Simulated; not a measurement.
# Se4K4Na4, PBE with spin-orbit coupling: a self-consistent calculation at fixed positions

Program: an electronic-structure code (development build), plane waves with its own PAW datasets. The cell is a known structure type with other elements put in, at an estimated volume. It was generated, and needn't be a real material.

## Input

Lengths are in Å, energies in eV and positions fractional. Keys for the starting density, mixing and convergence are left out.

```yaml
crystal:
  lattice:
    - [8.359967, 0.0, 0.0]
    - [0.0, 5.036976, 0.0]
    - [0.0, 0.0, 9.089906]
  atoms:
    - { symbol: Se, position: [0.2886, 0.25, 0.8934] }
    - { symbol: Se, position: [0.2114, 0.75, 0.3934] }
    - { symbol: Se, position: [0.7886, 0.25, 0.6066] }
    - { symbol: Se, position: [0.7114, 0.75, 0.1066] }
    - { symbol: K, position: [0.0133, 0.25, 0.1847] }
    - { symbol: K, position: [0.4867, 0.75, 0.6847] }
    - { symbol: K, position: [0.5133, 0.25, 0.3153] }
    - { symbol: K, position: [0.9867, 0.75, 0.8153] }
    - { symbol: Na, position: [0.147, 0.25, 0.5751] }
    - { symbol: Na, position: [0.353, 0.75, 0.0751] }
    - { symbol: Na, position: [0.647, 0.25, 0.9249] }
    - { symbol: Na, position: [0.853, 0.75, 0.4249] }
kpoints:
  mp_grid: { grid: [2, 4, 2], shift: [0.5, 0.0, 0.0] }
magnetization:
  noncollinear: true
  spin_orbit: true
scf:
  occupations: { method: methfessel_paxton, width: 0.0301 }
hamiltonian:
  pseudopotentials: { kind: paw_fr }
  xc: pbe
basis:
  ecutwfc: 420
```

## Result

- Free energy: -33987.0208 eV per cell, -2832.2517 eV per atom (its zero depends on the PAW datasets)
- Energy extrapolated to zero smearing: -33987.0208 eV per cell
- Valence electrons: 136
- k-points at the start of the run: 6
- Spin: spinor wavefunctions, with every site's spin moment under 0.01 μB

Electrons near each atom are the smooth valence density's integral over a sphere (radii in Å: Se 1.40, K 1.40, Na 1.40). The spheres may overlap, only waves up to 11 Å⁻¹ are summed, and the values aren't ionic charges.

| Atom | Electrons |
|---|---|
| Se 1 | 14.95 |
| Se 2 | 14.95 |
| Se 3 | 14.95 |
| Se 4 | 14.95 |
| K 5 | 7.81 |
| K 6 | 7.81 |
| K 7 | 7.81 |
| K 8 | 7.81 |
| Na 9 | 8.24 |
| Na 10 | 8.24 |
| Na 11 | 8.24 |
| Na 12 | 8.24 |

Long-wave Fourier components of the smooth valence density, as the integral over the cell of the density times exp(-iG·r), in electrons:

| h k l | d, Å | Re | Im |
|---|---|---|---|
| 1 0 1 | 6.153 | -16.6 | 0.00 |
| 1 0 -1 | 6.153 | -16.6 | 0.00 |
| 0 0 2 | 4.545 | 12.1 | 0.00 |
| 0 1 1 | 4.406 | 23.0 | 0.00 |
| 0 1 -1 | 4.406 | -23.0 | 0.00 |
| 2 0 0 | 4.180 | -29.4 | 0.00 |
| 1 0 2 | 3.993 | 28.2 | 0.00 |
| 1 0 -2 | 3.993 | -28.2 | 0.00 |
| 1 1 1 | 3.898 | -18.9 | 0.00 |
| 1 1 -1 | 3.898 | -18.9 | 0.00 |
| 1 -1 1 | 3.898 | 18.9 | 0.00 |
| 1 -1 -1 | 3.898 | 18.9 | 0.00 |
| 2 0 1 | 3.798 | -5.61 | 0.00 |
| 2 0 -1 | 3.798 | 5.61 | 0.00 |

This state isn't known to be the ground state.
